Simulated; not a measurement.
# Si8Sr4, PBEsol: a self-consistent calculation at fixed positions

Program: an electronic-structure code (development build), plane waves with its own PAW datasets. The cell is strained, with displaced atoms. It was generated, and needn't be a real material.

## Input

Lengths are in Å, energies in eV and positions fractional. Keys for the starting density, mixing and convergence are left out.

```yaml
crystal:
  lattice:
    - [6.376983, 0.005391, 0.010811]
    - [0.005391, 6.323669, 0.02877]
    - [0.010811, 0.02877, 6.31359]
  atoms:
    - { symbol: Si, position: [0.804436, 0.818947, 0.82196] }
    - { symbol: Si, position: [0.918394, 0.083443, 0.575845] }
    - { symbol: Si, position: [0.687293, 0.184559, 0.316418] }
    - { symbol: Si, position: [0.566632, 0.932461, 0.077258] }
    - { symbol: Si, position: [0.321877, 0.658845, 0.162992] }
    - { symbol: Si, position: [0.416225, 0.419639, 0.409] }
    - { symbol: Si, position: [0.169351, 0.337276, 0.671663] }
    - { symbol: Si, position: [0.091149, 0.580067, 0.925118] }
    - { symbol: Sr, position: [0.121936, 0.125815, 0.125518] }
    - { symbol: Sr, position: [0.623227, 0.376657, 0.866717] }
    - { symbol: Sr, position: [0.375186, 0.870811, 0.61771] }
    - { symbol: Sr, position: [0.883101, 0.634148, 0.380065] }
kpoints:
  mp_grid: { grid: [3, 3, 3], shift: [0.0, 0.5, 0.0] }
magnetization:
  spin_polarized: false
scf:
  occupations: { method: cold, width: 0.0268 }
  lower_state_search: "off"
hamiltonian:
  pseudopotentials: { kind: paw }
  xc: pbesol
basis:
  ecutwfc: 420
```

## Result

- Free energy: -18945.0639 eV per cell, -1578.7553 eV per atom (its zero depends on the PAW datasets)
- Energy extrapolated to zero smearing: -18945.0639 eV per cell
- Valence electrons: 72
- k-points at the start of the run: 14
- Spin: not polarised

Electrons near each atom are the smooth valence density's integral over a sphere (radii in Å: Si 1.40, Sr 1.40). The spheres may overlap, only waves up to 11 Å⁻¹ are summed, and the values aren't ionic charges.

| Atom | Electrons |
|---|---|
| Si 1 | 3.51 |
| Si 2 | 3.58 |
| Si 3 | 3.60 |
| Si 4 | 3.55 |
| Si 5 | 3.73 |
| Si 6 | 3.63 |
| Si 7 | 3.60 |
| Si 8 | 3.67 |
| Sr 9 | 8.13 |
| Sr 10 | 8.13 |
| Sr 11 | 8.12 |
| Sr 12 | 8.13 |

Long-wave Fourier components of the smooth valence density, as its integral over the cell times exp(-iG·r), in electrons:

| h k l | d, Å | Re | Im |
|---|---|---|---|
| 1 0 0 | 6.377 | 0.12 | -0.44 |
| 0 1 0 | 6.324 | -0.60 | 0.14 |
| 0 0 1 | 6.313 | -0.37 | -0.07 |
| 1 0 1 | 4.494 | -1.23 | -6.75 |
| 1 1 0 | 4.494 | 0.33 | -5.10 |
| 0 1 1 | 4.488 | -0.40 | -6.91 |
| 1 -1 0 | 4.486 | -0.23 | -4.95 |
| 1 0 -1 | 4.479 | 0.13 | 6.17 |
| 0 1 -1 | 4.448 | 0.23 | -5.73 |
| 1 1 1 | 3.677 | 4.38 | 3.49 |
| 1 -1 -1 | 3.664 | 3.83 | 4.11 |
| 1 -1 1 | 3.650 | 3.91 | -3.46 |
| 1 1 -1 | 3.646 | 3.34 | -3.56 |
| 2 0 0 | 3.188 | 0.09 | -0.14 |

This state isn't known to be the ground state.
